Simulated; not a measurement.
# SrBi2O6, r2SCAN: a self-consistent calculation at fixed positions

Program: an electronic-structure code (development build), plane waves with its own PAW datasets. The cell is strained, with displaced atoms. It was generated, and needn't be a real material.

## Input

Lengths are in Å, energies in eV and positions fractional. Keys for the starting density, mixing and convergence are left out.

```yaml
crystal:
  lattice:
    - [2.828995, 4.866357, -0.048506]
    - [-2.716937, 4.80166, -0.05946]
    - [0.010557, -0.060077, 5.279676]
  atoms:
    - { symbol: Sr, position: [0.003213, 0.981087, 0.971239] }
    - { symbol: Bi, position: [0.349061, 0.291374, 0.519783] }
    - { symbol: Bi, position: [0.678786, 0.67056, 0.523895] }
    - { symbol: O, position: [0.620888, 0.363169, 0.283496] }
    - { symbol: O, position: [0.981947, 0.633949, 0.273821] }
    - { symbol: O, position: [0.367186, 0.99131, 0.281572] }
    - { symbol: O, position: [0.001583, 0.35073, 0.688967] }
    - { symbol: O, position: [0.352817, 0.663318, 0.739992] }
    - { symbol: O, position: [0.631763, 0.005993, 0.71325] }
kpoints:
  mp_grid: { grid: [4, 4, 4], shift: [0.5, 0.0, 0.0] }
magnetization:
  spin_polarized: false
scf:
  occupations: { method: fermi_dirac }
  lower_state_search: "off"
hamiltonian:
  pseudopotentials: { kind: paw }
  xc: r2scan
basis:
  ecutwfc: 500
```

## Result

- Free energy: -31784.3390 eV per cell, -3531.5932 eV per atom (its zero depends on the PAW datasets)
- Energy extrapolated to zero smearing: -31784.3388 eV per cell
- Valence electrons: 76
- k-points at the start of the run: 32
- Spin: not polarised

Electrons near each atom are the smooth valence density's integral over a sphere (radii in Å: Sr 1.40, Bi 1.40, O 0.95). The spheres may overlap, only waves up to 11 Å⁻¹ are summed, and the values aren't ionic charges.

| Atom | Electrons |
|---|---|
| Sr 1 | 8.10 |
| Bi 2 | 13.30 |
| Bi 3 | 13.20 |
| O 4 | 5.59 |
| O 5 | 5.61 |
| O 6 | 5.69 |
| O 7 | 5.79 |
| O 8 | 5.63 |
| O 9 | 5.90 |

Long-wave Fourier components of the smooth valence density, as its integral over the cell times exp(-iG·r), in electrons:

| h k l | d, Å | Re | Im |
|---|---|---|---|
| 0 0 1 | 5.279 | -22.4 | 4.00 |
| 1 0 0 | 4.859 | -7.97 | 0.74 |
| 1 1 0 | 4.832 | -9.86 | -0.58 |
| 0 1 0 | 4.762 | -3.58 | 0.20 |
| 1 1 -1 | 3.605 | 17.5 | 1.20 |
| 1 0 -1 | 3.588 | 13.9 | -1.51 |
| 0 1 -1 | 3.562 | 12.6 | 1.73 |
| 1 0 1 | 3.562 | 14.8 | -1.48 |
| 1 1 1 | 3.525 | 18.5 | 2.14 |
| 0 1 1 | 3.510 | 11.8 | 4.05 |
| 2 1 0 | 2.814 | 4.98 | -2.04 |
| 1 -1 0 | 2.772 | 5.14 | -3.59 |
| 1 2 0 | 2.758 | 6.99 | 3.13 |
| 0 0 2 | 2.639 | -5.23 | -2.97 |

This state isn't known to be the ground state.
